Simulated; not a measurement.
# CuO2Ca2Br2, a composed functional: a self-consistent calculation at fixed positions

Program: an electronic-structure code (development build), plane waves with its own PAW datasets. The cell is strained, with displaced atoms. It was generated, and needn't be a real material.

## Input

Lengths are in Å, energies in eV and positions fractional. Keys for the starting density, mixing and convergence are left out.

```yaml
crystal:
  lattice:
    - [0.049208, 3.91984, 0.027845]
    - [3.922486, 0.049208, 0.008724]
    - [1.966414, 1.922497, -8.754825]
  atoms:
    - { symbol: Cu, position: [0.987221, 0.024115, 0.990496] }
    - { symbol: O, position: [0.462856, 0.999004, 0.996974] }
    - { symbol: O, position: [0.007574, 0.462594, 0.998582] }
    - { symbol: Ca, position: [0.416624, 0.427551, 0.179647] }
    - { symbol: Ca, position: [0.593938, 0.58883, 0.813671] }
    - { symbol: Br, position: [0.182892, 0.130601, 0.664192] }
    - { symbol: Br, position: [0.820139, 0.851791, 0.325852] }
kpoints:
  mp_grid: { grid: [5, 5, 2], shift: [0.5, 0.5, 0.5] }
magnetization:
  spin_polarized: false
scf:
  occupations: { method: fermi_dirac }
  lower_state_search: "off"
hamiltonian:
  pseudopotentials: { kind: paw }
  xc:
    exchange: { pbe: { weight: 1.0, kappa: 1.221, mu: 0.2017 } }
    correlation: lda
basis:
  ecutwfc: 420
```

## Result

- Free energy: -17116.5847 eV per cell, -2445.2264 eV per atom (its zero depends on the PAW datasets)
- Energy extrapolated to zero smearing: -17116.5583 eV per cell
- Valence electrons: 65
- k-points at the start of the run: 25
- Spin: not polarised

Electrons near each atom are the smooth valence density's integral over a sphere (radii in Å: Cu 1.40, O 0.95, Ca 1.40, Br 1.40). The spheres may overlap, only waves up to 11 Å⁻¹ are summed, and the values aren't ionic charges.

| Atom | Electrons |
|---|---|
| Cu 1 | 19.39 |
| O 2 | 5.71 |
| O 3 | 5.75 |
| Ca 4 | 8.43 |
| Ca 5 | 8.43 |
| Br 6 | 6.19 |
| Br 7 | 6.19 |

Long-wave Fourier components of the smooth valence density, as its integral over the cell times exp(-iG·r), in electrons:

| h k l | d, Å | Re | Im |
|---|---|---|---|
| 0 0 1 | 8.772 | 31.2 | 1.21 |
| 0 0 2 | 4.386 | 12.7 | 1.56 |
| 1 0 0 | 3.836 | 8.09 | 0.19 |
| 0 1 0 | 3.830 | 9.51 | -2.64 |
| 0 1 1 | 3.824 | 8.24 | -1.97 |
| 1 0 1 | 3.813 | 9.72 | 0.98 |
| 1 0 -1 | 3.277 | 9.86 | -0.80 |
| 0 1 -1 | 3.263 | 9.08 | -4.53 |
| 0 1 2 | 3.251 | 11.0 | -2.27 |
| 1 0 2 | 3.234 | 10.2 | 1.22 |
| 0 0 3 | 2.924 | 17.9 | 2.78 |
| 1 1 1 | 2.807 | 21.2 | -2.40 |
| 1 -1 0 | 2.738 | 20.2 | 3.33 |
| 1 1 0 | 2.684 | 8.52 | -3.28 |

This state isn't known to be the ground state.
